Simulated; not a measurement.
# CsCd4As3, r2SCAN: a self-consistent calculation at fixed positions

Program: an electronic-structure code (development build), plane waves with its own PAW datasets. The cell is strained, with displaced atoms. It was generated, and needn't be a real material.

## Input

Lengths are in Å, energies in eV and positions fractional. Keys for the starting density, mixing and convergence are left out.

```yaml
crystal:
  lattice:
    - [4.433134, 0.005295, 0.011314]
    - [0.005295, 4.451906, 0.008144]
    - [0.027127, 0.019526, 10.650284]
  atoms:
    - { symbol: Cs, position: [0.022124, 0.987491, 0.507045] }
    - { symbol: Cd, position: [0.996525, 0.497042, 0.159185] }
    - { symbol: Cd, position: [0.500095, 0.012716, 0.162476] }
    - { symbol: Cd, position: [0.023582, 0.511957, 0.837585] }
    - { symbol: Cd, position: [0.500543, 0.999698, 0.833509] }
    - { symbol: As, position: [0.493785, 0.487644, 0.306865] }
    - { symbol: As, position: [0.493828, 0.502665, 0.700623] }
    - { symbol: As, position: [0.987086, 0.979194, 0.991898] }
kpoints:
  mp_grid: { grid: [4, 4, 2], shift: [0.0, 0.5, 0.0] }
magnetization:
  spin_polarized: false
scf:
  occupations: { method: methfessel_paxton, width: 0.2372 }
  lower_state_search: "off"
hamiltonian:
  pseudopotentials: { kind: paw }
  xc: r2scan
basis:
  ecutwfc: 500
```

## Result

- Free energy: -53355.0159 eV per cell, -6669.3770 eV per atom (its zero depends on the PAW datasets)
- Energy extrapolated to zero smearing: -53355.0161 eV per cell
- Valence electrons: 134
- k-points at the start of the run: 16
- Spin: not polarised

Electrons near each atom are the smooth valence density's integral over a sphere (radii in Å: Cs 1.40, Cd 1.40, As 1.40). The spheres may overlap, only waves up to 11 Å⁻¹ are summed, and the values aren't ionic charges.

| Atom | Electrons |
|---|---|
| Cs 1 | 6.69 |
| Cd 2 | 18.73 |
| Cd 3 | 18.74 |
| Cd 4 | 18.82 |
| Cd 5 | 18.81 |
| As 6 | 14.07 |
| As 7 | 14.17 |
| As 8 | 14.19 |

Long-wave Fourier components of the smooth valence density, as its integral over the cell times exp(-iG·r), in electrons:

| h k l | d, Å | Re | Im |
|---|---|---|---|
| 0 0 1 | 10.650 | 37.0 | 1.77 |
| 0 0 2 | 5.325 | -33.1 | 1.03 |
| 0 1 0 | 4.452 | -7.38 | 0.91 |
| 1 0 0 | 4.433 | -7.55 | -2.68 |
| 0 1 1 | 4.113 | 10.8 | 1.98 |
| 0 1 -1 | 4.102 | 17.8 | 0.58 |
| 1 0 1 | 4.100 | 17.8 | 1.38 |
| 1 0 -1 | 4.085 | 13.3 | 0.50 |
| 0 0 3 | 3.550 | -33.3 | -1.10 |
| 0 1 2 | 3.422 | 28.8 | 2.33 |
| 1 0 2 | 3.416 | 35.1 | 1.79 |
| 0 1 -2 | 3.409 | 32.2 | 2.34 |
| 1 0 -2 | 3.398 | 30.9 | 1.90 |
| 1 1 0 | 3.145 | -20.8 | 7.11 |

This state isn't known to be the ground state.
